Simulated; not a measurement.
# Pt6Sc2AgHg2Ti, PBE +U: a self-consistent calculation at fixed positions

Program: an electronic-structure code (development build), plane waves with its own PAW datasets. The cell is a stack of two films. It was generated, and needn't be a real material.

## Input

Lengths are in Å, energies in eV and positions fractional. Keys for the starting density, mixing and convergence are left out.

```yaml
crystal:
  lattice:
    - [4.192316, 0.031846, 0.003144]
    - [-0.031496, -4.187619, 0.00802]
    - [0.009497, -0.024495, 12.818458]
  atoms:
    - { symbol: Pt, position: [0.400442, 0.995746, 0.225836] }
    - { symbol: Pt, position: [0.41827, 0.067151, 0.567273] }
    - { symbol: Pt, position: [0.387191, 0.595315, 0.082177] }
    - { symbol: Pt, position: [0.361051, 0.573196, 0.396818] }
    - { symbol: Pt, position: [0.917168, 0.028535, 0.06675] }
    - { symbol: Pt, position: [0.950224, 0.022203, 0.411631] }
    - { symbol: Sc, position: [0.927869, 0.579357, 0.234569] }
    - { symbol: Sc, position: [0.931812, 0.495212, 0.561215] }
    - { symbol: Ag, position: [0.657296, 0.829012, 0.726015] }
    - { symbol: Hg, position: [0.608795, 0.298451, 0.887595] }
    - { symbol: Hg, position: [0.179409, 0.31312, 0.734923] }
    - { symbol: Ti, position: [0.135468, 0.7932, 0.916982] }
kpoints:
  mp_grid: { grid: [4, 4, 2], shift: [0.0, 0.5, 0.0] }
magnetization:
  spin_polarized: false
scf:
  occupations: { method: gaussian, width: 0.0222 }
  lower_state_search: "off"
hamiltonian:
  pseudopotentials: { kind: paw }
  xc: pbe
  hubbard:
    projectors: all-electron-ortho-atomic
    sites: [{ species: Ti, l: d, u_eff: 5.2 }]
basis:
  ecutwfc: 420
```

## Result

- Free energy: -117125.9069 eV per cell, -9760.4922 eV per atom (its zero depends on the PAW datasets)
- Energy extrapolated to zero smearing: -117125.9061 eV per cell
- Valence electrons: 201
- k-points at the start of the run: 16
- Spin: not polarised

Electrons near each atom are the smooth valence density's integral over a sphere (radii in Å: Pt 1.40, Sc 1.40, Ag 1.40, Hg 1.40, Ti 1.40). The spheres may overlap, only waves up to 11 Å⁻¹ are summed, and the values aren't ionic charges.

| Atom | Electrons |
|---|---|
| Pt 1 | 16.98 |
| Pt 2 | 17.05 |
| Pt 3 | 17.07 |
| Pt 4 | 16.91 |
| Pt 5 | 17.01 |
| Pt 6 | 16.90 |
| Sc 7 | 9.59 |
| Sc 8 | 9.66 |
| Ag 9 | 18.24 |
| Hg 10 | 18.74 |
| Hg 11 | 18.85 |
| Ti 12 | 10.88 |

Eigenvalues of the Hubbard occupation matrices (for one spin):

- Ti 12 3d: 0.07 0.11 0.15 0.26 0.77

Long-wave Fourier components of the smooth valence density, as its integral over the cell times exp(-iG·r), in electrons:

| h k l | d, Å | Re | Im |
|---|---|---|---|
| 0 0 1 | 12.818 | 0.49 | 3.83 |
| 0 0 2 | 6.409 | -2.56 | -2.90 |
| 0 0 3 | 4.273 | -1.68 | -19.5 |
| 1 0 0 | 4.192 | -10.9 | -14.7 |
| 0 1 0 | 4.187 | 13.9 | 0.73 |
| 1 0 1 | 3.986 | -12.6 | 0.34 |
| 0 1 1 | 3.985 | 14.1 | -2.00 |
| 1 0 -1 | 3.982 | 7.87 | 12.3 |
| 0 1 -1 | 3.976 | -21.7 | 7.18 |
| 0 1 2 | 3.512 | 6.61 | -10.9 |
| 1 0 2 | 3.511 | 5.53 | 3.96 |
| 1 0 -2 | 3.506 | 11.8 | -2.57 |
| 0 1 -2 | 3.499 | -3.67 | 7.63 |
| 0 0 4 | 3.205 | -2.11 | 7.70 |

This state isn't known to be the ground state.
